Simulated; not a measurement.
# Os2Si2U, r2SCAN: a self-consistent calculation at fixed positions

Program: an electronic-structure code (development build), plane waves with its own PAW datasets. The cell is a known structure type with other elements put in, at an estimated volume. It was generated, and needn't be a real material.

## Input

Lengths are in Å, energies in eV and positions fractional. Keys for the starting density, mixing and convergence are left out.

```yaml
crystal:
  lattice:
    - [0.0, 4.096805, 0.0]
    - [4.096805, 0.0, 0.0]
    - [2.048402, 2.048402, -4.907435]
  atoms:
    - { symbol: Os, position: [0.75, 0.25, 0.5] }
    - { symbol: Os, position: [0.25, 0.75, 0.5] }
    - { symbol: Si, position: [0.375, 0.375, 0.25] }
    - { symbol: Si, position: [0.625, 0.625, 0.75] }
    - { symbol: U, position: [0.0, 0.0, 0.0] }
kpoints:
  mp_grid: { grid: [5, 5, 4], shift: [0.5, 0.5, 0.0] }
magnetization:
  spin_polarized: false
scf:
  occupations: { method: fermi_dirac, width: 0.0652 }
  lower_state_search: standard
hamiltonian:
  pseudopotentials: { kind: paw }
  xc: r2scan
basis:
  ecutwfc: 500
```

## Result

- Free energy: -38175.2947 eV per cell, -7635.0589 eV per atom (its zero depends on the PAW datasets)
- Energy extrapolated to zero smearing: -38175.2705 eV per cell
- Valence electrons: 54
- k-points at the start of the run: 33
- Spin: not polarised

Electrons near each atom are the smooth valence density's integral over a sphere (radii in Å: Os 1.40, Si 1.40, U 1.40). The spheres may overlap, only waves up to 11 Å⁻¹ are summed, and the values aren't ionic charges.

| Atom | Electrons |
|---|---|
| Os 1 | 15.23 |
| Os 2 | 15.23 |
| Si 3 | 4.20 |
| Si 4 | 4.20 |
| U 5 | 10.78 |

Long-wave Fourier components of the smooth valence density, as the integral over the cell of the density times exp(-iG·r), in electrons:

| h k l | d, Å | Re | Im |
|---|---|---|---|
| 0 0 1 | 4.907 | -16.2 | 0.00 |
| 0 1 1 | 3.781 | 4.93 | 0.00 |
| 1 0 0 | 3.781 | 4.93 | 0.00 |
| 1 0 1 | 3.781 | 4.93 | 0.00 |
| 0 1 0 | 3.781 | 4.93 | 0.00 |
| 1 1 1 | 2.897 | -10.7 | 0.00 |
| 1 -1 0 | 2.897 | -10.7 | 0.00 |
| 0 1 2 | 2.557 | 4.82 | 0.00 |
| 1 0 2 | 2.557 | 4.82 | 0.00 |
| 0 1 -1 | 2.557 | 4.82 | 0.00 |
| 1 0 -1 | 2.557 | 4.82 | 0.00 |
| 1 1 0 | 2.495 | 18.2 | 0.00 |
| 1 1 2 | 2.495 | 18.2 | 0.00 |
| 1 -1 1 | 2.495 | 18.2 | 0.00 |

This state isn't known to be the ground state.
